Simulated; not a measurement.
# Nb4Pt4Si4, PBE: a self-consistent calculation at fixed positions

Program: an electronic-structure code (development build), plane waves with its own PAW datasets. The cell matches entry 1522281 of the Crystallography Open Database, at 0.985 times its volume per atom.

## Input

Lengths are in Å, energies in eV and positions fractional. Keys for the starting density, mixing and convergence are left out.

```yaml
crystal:
  lattice:
    - [6.378638, 0.0, 0.0]
    - [0.0, 3.797732, 0.0]
    - [0.0, 0.0, 7.318867]
  atoms:
    - { symbol: Nb, position: [0.0264, 0.25, 0.1687] }
    - { symbol: Nb, position: [0.4736, 0.75, 0.6687] }
    - { symbol: Nb, position: [0.5264, 0.25, 0.3313] }
    - { symbol: Nb, position: [0.9736, 0.75, 0.8313] }
    - { symbol: Pt, position: [0.1506, 0.25, 0.5637] }
    - { symbol: Pt, position: [0.3494, 0.75, 0.0637] }
    - { symbol: Pt, position: [0.6506, 0.25, 0.9363] }
    - { symbol: Pt, position: [0.8494, 0.75, 0.4363] }
    - { symbol: Si, position: [0.7706, 0.25, 0.6308] }
    - { symbol: Si, position: [0.7294, 0.75, 0.1308] }
    - { symbol: Si, position: [0.2706, 0.25, 0.8692] }
    - { symbol: Si, position: [0.2294, 0.75, 0.3692] }
kpoints:
  mp_grid: { grid: [3, 5, 3], shift: [0.5, 0.0, 0.0] }
magnetization:
  spin_polarized: false
scf:
  occupations: { method: fermi_dirac }
  lower_state_search: "off"
hamiltonian:
  pseudopotentials: { kind: paw }
  xc: pbe
basis:
  ecutwfc: 420
```

## Result

- Free energy: -70853.9513 eV per cell, -5904.4959 eV per atom (its zero depends on the PAW datasets)
- Energy extrapolated to zero smearing: -70853.8356 eV per cell
- Valence electrons: 140
- k-points at the start of the run: 12
- Spin: not polarised

Electrons near each atom are the smooth valence density's integral over a sphere (radii in Å: Nb 1.40, Pt 1.40, Si 1.40). The spheres may overlap, only waves up to 11 Å⁻¹ are summed, and the values aren't ionic charges.

| Atom | Electrons |
|---|---|
| Nb 1 | 11.39 |
| Nb 2 | 11.39 |
| Nb 3 | 11.39 |
| Nb 4 | 11.39 |
| Pt 5 | 17.42 |
| Pt 6 | 17.42 |
| Pt 7 | 17.42 |
| Pt 8 | 17.42 |
| Si 9 | 4.17 |
| Si 10 | 4.17 |
| Si 11 | 4.17 |
| Si 12 | 4.17 |

Long-wave Fourier components of the smooth valence density, as its integral over the cell times exp(-iG·r), in electrons:

| h k l | d, Å | Re | Im |
|---|---|---|---|
| 1 0 1 | 4.809 | -13.2 | 0.00 |
| 1 0 -1 | 4.809 | -13.2 | 0.00 |
| 0 0 2 | 3.659 | 17.7 | 0.00 |
| 0 1 1 | 3.371 | -3.71 | 0.00 |
| 0 1 -1 | 3.371 | 3.71 | 0.00 |
| 2 0 0 | 3.189 | 7.83 | 0.00 |
| 1 0 2 | 3.174 | -25.6 | 0.00 |
| 1 0 -2 | 3.174 | 25.6 | 0.00 |
| 1 1 1 | 2.980 | 27.1 | 0.00 |
| 1 1 -1 | 2.980 | 27.1 | 0.00 |
| 1 -1 1 | 2.980 | -27.1 | 0.00 |
| 1 -1 -1 | 2.980 | -27.1 | 0.00 |
| 2 0 1 | 2.924 | 7.46 | 0.00 |
| 2 0 -1 | 2.924 | -7.46 | 0.00 |

This state isn't known to be the ground state.
